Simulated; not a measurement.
# Li2NiReO6, a composed functional: a self-consistent calculation at fixed positions

Program: an electronic-structure code (development build), plane waves with its own PAW datasets. The cell is a known structure type with other elements put in, at an estimated volume. It was generated, and needn't be a real material.

## Input

Lengths are in Å, energies in eV and positions fractional. Keys for the starting density, mixing and convergence are left out.

```yaml
crystal:
  lattice:
    - [0.0, 3.44445, 3.44445]
    - [3.44445, 0.0, 3.44445]
    - [3.44445, 3.44445, 0.0]
  atoms:
    - { symbol: Li, position: [0.25, 0.25, 0.25] }
    - { symbol: Li, position: [0.75, 0.75, 0.75] }
    - { symbol: Ni, position: [0.0, 0.0, 0.0], spin: 2.0 }
    - { symbol: Re, position: [0.5, 0.5, 0.5], spin: 2.0 }
    - { symbol: O, position: [0.7395, 0.2605, 0.2605] }
    - { symbol: O, position: [0.2605, 0.7395, 0.2605] }
    - { symbol: O, position: [0.2605, 0.7395, 0.7395] }
    - { symbol: O, position: [0.7395, 0.2605, 0.7395] }
    - { symbol: O, position: [0.2605, 0.2605, 0.7395] }
    - { symbol: O, position: [0.7395, 0.7395, 0.2605] }
kpoints:
  mp_grid: { grid: [5, 5, 5], shift: [0.0, 0.0, 0.0] }
magnetization:
  spin_polarized: true
scf:
  occupations: { method: fermi_dirac, width: 0.0605 }
hamiltonian:
  pseudopotentials: { kind: paw }
  xc:
    exchange: { pbe: { weight: 1.0, kappa: 0.755, mu: 0.2631 } }
    correlation: pbesol
basis:
  ecutwfc: 420
```

## Result

- Free energy: -20636.0206 eV per cell, -2063.6021 eV per atom (its zero depends on the PAW datasets)
- Energy extrapolated to zero smearing: -20636.0160 eV per cell
- Valence electrons: 75
- k-points at the start of the run: 10
- Spin: collinear
- Total spin moment of the cell: about 0.8 μB

Electrons near each atom are the smooth valence density's integral over a sphere (radii in Å: Li 1.40, Ni 1.38, Re 1.40, O 0.95). The spheres may overlap, only waves up to 11 Å⁻¹ are summed, and the values aren't ionic charges. The spin moments are the program's own, from other spheres that don't overlap.

| Atom | Electrons | Spin moment, μB |
|---|---|---|
| Li 1 | 2.68 | 0.00 |
| Li 2 | 2.68 | 0.00 |
| Ni 3 | 20.08 | 0.63 |
| Re 4 | 19.16 | 0.02 |
| O 5 | 6.13 | 0.02 |
| O 6 | 6.13 | 0.02 |
| O 7 | 6.13 | 0.02 |
| O 8 | 6.13 | 0.02 |
| O 9 | 6.13 | 0.02 |
| O 10 | 6.13 | 0.02 |

Long-wave Fourier components of the smooth valence density, as its integral over the cell times exp(-iG·r), in electrons:

| h k l | d, Å | Re | Im |
|---|---|---|---|
| 0 0 1 | 3.977 | 2.80 | 0.00 |
| 0 1 0 | 3.977 | 2.80 | 0.00 |
| 1 0 0 | 3.977 | 2.80 | 0.00 |
| 1 1 1 | 3.977 | 2.80 | 0.00 |
| 0 1 1 | 3.444 | 29.2 | 0.00 |
| 1 0 1 | 3.444 | 29.2 | 0.00 |
| 1 1 0 | 3.444 | 29.2 | 0.00 |
| 0 1 -1 | 2.436 | 13.9 | 0.00 |
| 1 0 -1 | 2.436 | 13.9 | 0.00 |
| 1 1 2 | 2.436 | 13.9 | 0.00 |
| 1 2 1 | 2.436 | 13.9 | 0.00 |
| 1 -1 0 | 2.436 | 13.9 | 0.00 |
| 2 1 1 | 2.436 | 13.9 | 0.00 |
| 0 1 2 | 2.077 | 6.31 | 0.00 |

This state isn't known to be the ground state.
